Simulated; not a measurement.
# F6FeSn, a composed functional: a self-consistent calculation at fixed positions

Program: an electronic-structure code (development build), plane waves with its own PAW datasets. The cell is a slab in vacuum. It was generated, and needn't be a real material.

## Input

Lengths are in Å, energies in eV and positions fractional. Keys for the starting density, mixing and convergence are left out.

```yaml
crystal:
  lattice:
    - [5.25932, 0.0, 0.0]
    - [0.081845, 5.647761, 0.0]
    - [0.0, 0.0, 11.307272]
  atoms:
    - { symbol: F, position: [0.622309, 0.552084, 0.241929] }
    - { symbol: F, position: [0.081724, 0.359368, 0.093132] }
    - { symbol: F, position: [0.532261, 0.271789, 0.021126] }
    - { symbol: F, position: [0.863605, 0.904048, 0.095464] }
    - { symbol: F, position: [0.499249, 0.072638, 0.254374] }
    - { symbol: F, position: [0.947097, 0.128404, 0.336671] }
    - { symbol: Fe, position: [0.219261, 0.718895, 0.154261] }
    - { symbol: Sn, position: [0.757599, 0.205812, 0.159242] }
kpoints:
  mp_grid: { grid: [4, 3, 1], shift: [0.5, 0.5, 0.0] }
magnetization:
  spin_polarized: true
scf:
  occupations: { method: fermi_dirac }
hamiltonian:
  pseudopotentials: { kind: paw }
  xc: { exchange: { slater: 0.42, rpw86: 0.58 }, correlation: lda }
basis:
  ecutwfc: 420
```

## Result

- Free energy: -15377.4852 eV per cell, -1922.1856 eV per atom (its zero depends on the PAW datasets)
- Energy extrapolated to zero smearing: -15377.4131 eV per cell
- Valence electrons: 72
- k-points at the start of the run: 6
- Spin: collinear
- Total spin moment of the cell: about 4.0 μB

Electrons near each atom are the smooth valence density's integral over a sphere (radii in Å: F 0.96, Fe 1.40, Sn 1.40). The spheres may overlap, only waves up to 11 Å⁻¹ are summed, and the values aren't ionic charges. The spin moments are the program's own, from other spheres that don't overlap.

| Atom | Electrons | Spin moment, μB |
|---|---|---|
| F 1 | 6.59 | 0.04 |
| F 2 | 6.65 | 0.04 |
| F 3 | 6.66 | 0.00 |
| F 4 | 6.72 | 0.03 |
| F 5 | 6.70 | 0.02 |
| F 6 | 6.55 | 0.06 |
| Fe 7 | 14.41 | 3.45 |
| Sn 8 | 12.60 | 0.00 |

Long-wave Fourier components of the smooth valence density, as its integral over the cell times exp(-iG·r), in electrons:

| h k l | d, Å | Re | Im |
|---|---|---|---|
| 0 0 1 | 11.307 | 30.4 | -52.0 |
| 0 0 2 | 5.654 | -14.5 | -31.4 |
| 0 1 0 | 5.648 | 4.99 | -10.9 |
| 1 0 0 | 5.259 | 1.56 | 7.37 |
| 0 1 1 | 5.053 | -6.84 | -7.56 |
| 0 1 -1 | 5.053 | 1.52 | 1.43 |
| 1 0 1 | 4.768 | 5.84 | -1.20 |
| 1 0 -1 | 4.768 | -5.17 | 1.38 |
| 0 1 2 | 3.996 | 2.30 | -0.60 |
| 0 1 -2 | 3.996 | -7.16 | -7.99 |
| 1 1 0 | 3.877 | 20.4 | 10.9 |
| 1 0 2 | 3.850 | 2.10 | -7.38 |
| 1 0 -2 | 3.850 | 6.82 | 1.50 |
| 1 -1 0 | 3.821 | -14.2 | 4.63 |

This state isn't known to be the ground state.
